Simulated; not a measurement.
# Al2Te4Cd, PBEsol: a self-consistent calculation at fixed positions

Program: an electronic-structure code (development build), plane waves with its own PAW datasets. The cell is a known structure type with other elements put in, then strained and with its atoms displaced. It was generated, and needn't be a real material.

## Input

Lengths are in Å, energies in eV and positions fractional. Keys for the starting density, mixing and convergence are left out.

```yaml
crystal:
  lattice:
    - [-0.010187, 6.271567, 0.058627]
    - [6.109105, -0.010187, -0.14259]
    - [3.19326, 3.071565, -5.889844]
  atoms:
    - { symbol: Al, position: [0.75689, 0.156644, 0.542924] }
    - { symbol: Te, position: [0.338195, 0.420907, 0.734491] }
    - { symbol: Te, position: [0.599891, 0.161756, 0.215844] }
    - { symbol: Te, position: [0.854489, 0.819401, 0.7656] }
    - { symbol: Te, position: [0.112905, 0.604658, 0.286088] }
    - { symbol: Cd, position: [0.994361, 0.916504, 0.049111] }
    - { symbol: Al, position: [0.478655, 0.484994, 0.026294] }
kpoints:
  mp_grid: { grid: [3, 4, 3], shift: [0.0, 0.0, 0.5] }
magnetization:
  spin_polarized: false
scf:
  occupations: { method: fermi_dirac }
  lower_state_search: "off"
hamiltonian:
  pseudopotentials: { kind: paw }
  xc: pbesol
basis:
  ecutwfc: 420
```

## Result

- Free energy: -36838.0992 eV per cell, -5262.5856 eV per atom (its zero depends on the PAW datasets)
- Energy extrapolated to zero smearing: -36838.0988 eV per cell
- Valence electrons: 90
- k-points at the start of the run: 19
- Spin: not polarised

Electrons near each atom are the smooth valence density's integral over a sphere (radii in Å: Al 1.40, Te 1.40, Cd 1.40). The spheres may overlap, only waves up to 11 Å⁻¹ are summed, and the values aren't ionic charges.

| Atom | Electrons |
|---|---|
| Al 1 | 2.04 |
| Te 2 | 14.03 |
| Te 3 | 14.32 |
| Te 4 | 14.39 |
| Te 5 | 14.35 |
| Cd 6 | 18.95 |
| Al 7 | 2.48 |

Long-wave Fourier components of the smooth valence density, as the integral over the cell of the density times exp(-iG·r), in electrons:

| h k l | d, Å | Re | Im |
|---|---|---|---|
| 0 0 1 | 5.842 | 16.8 | -4.65 |
| 1 0 0 | 5.570 | 16.1 | 0.44 |
| 0 1 1 | 5.519 | 11.5 | 0.30 |
| 1 0 1 | 5.481 | 11.4 | 1.33 |
| 0 1 0 | 5.307 | 4.59 | 9.53 |
| 1 -1 0 | 4.380 | 13.6 | -7.51 |
| 1 1 1 | 4.368 | 16.5 | 0.25 |
| 1 -1 -1 | 3.587 | 23.2 | -44.8 |
| 1 1 2 | 3.534 | 22.0 | -42.3 |
| 1 1 0 | 3.464 | 8.14 | 49.0 |
| 1 -1 1 | 3.426 | 5.40 | 26.2 |
| 0 1 2 | 3.357 | 11.5 | -7.04 |
| 1 0 -1 | 3.338 | 10.7 | 7.06 |
| 1 0 2 | 3.280 | 13.4 | 2.76 |

This state isn't known to be the ground state.
